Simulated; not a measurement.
# AuPt3, PBE: a self-consistent calculation at fixed positions

Program: an electronic-structure code (development build), plane waves with its own PAW datasets. The cell is a known structure type with other elements put in, then strained and with its atoms displaced. It was generated, and needn't be a real material.

## Input

Lengths are in Å, energies in eV and positions fractional. Keys for the starting density, mixing and convergence are left out.

```yaml
crystal:
  lattice:
    - [4.025858, -0.028035, 0.022234]
    - [-0.028035, 3.943527, 0.033225]
    - [0.022234, 0.033225, 3.959564]
  atoms:
    - { symbol: Au, position: [0.025246, 0.930152, 0.012507] }
    - { symbol: Pt, position: [0.038545, 0.56955, 0.509129] }
    - { symbol: Pt, position: [0.608221, 0.028401, 0.643626] }
    - { symbol: Pt, position: [0.560045, 0.462293, 0.957038] }
kpoints:
  mp_grid: { grid: [5, 5, 5], shift: [0.0, 0.0, 0.0] }
magnetization:
  spin_polarized: false
scf:
  occupations: { method: fermi_dirac }
  lower_state_search: "off"
hamiltonian:
  pseudopotentials: { kind: paw }
  xc: pbe
basis:
  ecutwfc: 420
```

## Result

- Free energy: -50712.6565 eV per cell, -12678.1641 eV per atom (its zero depends on the PAW datasets)
- Energy extrapolated to zero smearing: -50712.5795 eV per cell
- Valence electrons: 73
- k-points at the start of the run: 63
- Spin: not polarised

Electrons near each atom are the smooth valence density's integral over a sphere (radii in Å: Au 1.40, Pt 1.40). The spheres may overlap, only waves up to 11 Å⁻¹ are summed, and the values aren't ionic charges.

| Atom | Electrons |
|---|---|
| Au 1 | 18.48 |
| Pt 2 | 17.26 |
| Pt 3 | 17.78 |
| Pt 4 | 17.53 |

Long-wave Fourier components of the smooth valence density, as its integral over the cell times exp(-iG·r), in electrons:

| h k l | d, Å | Re | Im |
|---|---|---|---|
| 1 0 0 | 4.025 | 4.31 | 7.87 |
| 0 0 1 | 3.959 | 5.42 | 13.6 |
| 0 1 0 | 3.943 | 0.94 | 6.16 |
| 1 0 1 | 2.839 | -9.37 | -8.75 |
| 1 -1 0 | 2.837 | -1.52 | -9.24 |
| 0 1 1 | 2.818 | 5.59 | 3.08 |
| 1 0 -1 | 2.807 | 2.76 | 9.36 |
| 1 1 0 | 2.797 | 6.06 | 15.6 |
| 0 1 -1 | 2.770 | 1.25 | -4.66 |
| 1 -1 -1 | 2.311 | 27.8 | -5.40 |
| 1 1 1 | 2.306 | 20.8 | -10.4 |
| 1 -1 1 | 2.301 | 23.5 | -14.9 |
| 1 1 -1 | 2.263 | 29.1 | -4.28 |
| 2 0 0 | 2.013 | 18.5 | -15.9 |

This state isn't known to be the ground state.
